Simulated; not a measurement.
# SnAu2Er, r2SCAN: a self-consistent calculation at fixed positions

Program: an electronic-structure code (development build), plane waves with its own PAW datasets. The cell is a known structure type with other elements put in, then strained and with its atoms displaced. It was generated, and needn't be a real material.

## Input

Lengths are in Å, energies in eV and positions fractional. Keys for the starting density, mixing and convergence are left out.

```yaml
crystal:
  lattice:
    - [0.030063, 3.503403, 3.430024]
    - [3.417565, 0.045233, 3.414854]
    - [3.417081, 3.487748, 0.045717]
  atoms:
    - { symbol: Sn, position: [0.511616, 0.520758, 0.454034] }
    - { symbol: Au, position: [0.241383, 0.270386, 0.310718] }
    - { symbol: Au, position: [0.770217, 0.76054, 0.772987] }
    - { symbol: Er, position: [0.959949, 0.006612, 0.99341] }
kpoints:
  mp_grid: { grid: [5, 5, 5], shift: [0.0, 0.5, 0.0] }
magnetization:
  spin_polarized: false
scf:
  occupations: { method: fermi_dirac }
  lower_state_search: standard
hamiltonian:
  pseudopotentials: { kind: paw }
  xc: r2scan
basis:
  ecutwfc: 500
```

## Result

- Free energy: -44464.3185 eV per cell, -11116.0796 eV per atom (its zero depends on the PAW datasets)
- Energy extrapolated to zero smearing: -44464.1241 eV per cell
- Valence electrons: 74
- k-points at the start of the run: 63
- Spin: not polarised

Electrons near each atom are the smooth valence density's integral over a sphere (radii in Å: Sn 1.40, Au 1.40, Er 1.40). The spheres may overlap, only waves up to 11 Å⁻¹ are summed, and the values aren't ionic charges.

| Atom | Electrons |
|---|---|
| Sn 1 | 12.35 |
| Au 2 | 18.04 |
| Au 3 | 18.04 |
| Er 4 | 20.18 |

Long-wave Fourier components of the smooth valence density, as its integral over the cell times exp(-iG·r), in electrons:

| h k l | d, Å | Re | Im |
|---|---|---|---|
| 1 1 1 | 4.001 | 8.00 | 2.76 |
| 1 0 0 | 3.954 | 8.99 | 4.86 |
| 0 1 0 | 3.932 | 6.11 | 0.69 |
| 0 0 1 | 3.930 | 4.08 | -1.23 |
| 1 0 1 | 3.473 | -1.04 | 14.4 |
| 0 1 1 | 3.402 | 0.54 | 10.5 |
| 1 1 0 | 3.399 | -1.56 | 4.94 |
| 2 1 1 | 2.451 | 34.8 | -1.89 |
| 1 1 2 | 2.441 | 32.7 | -5.44 |
| 1 -1 0 | 2.420 | 36.9 | 5.08 |
| 1 2 1 | 2.415 | 34.9 | -6.55 |
| 0 1 -1 | 2.408 | 36.4 | -0.59 |
| 1 0 -1 | 2.394 | 35.6 | 4.34 |
| 2 1 2 | 2.103 | 2.96 | 4.85 |

This state isn't known to be the ground state.
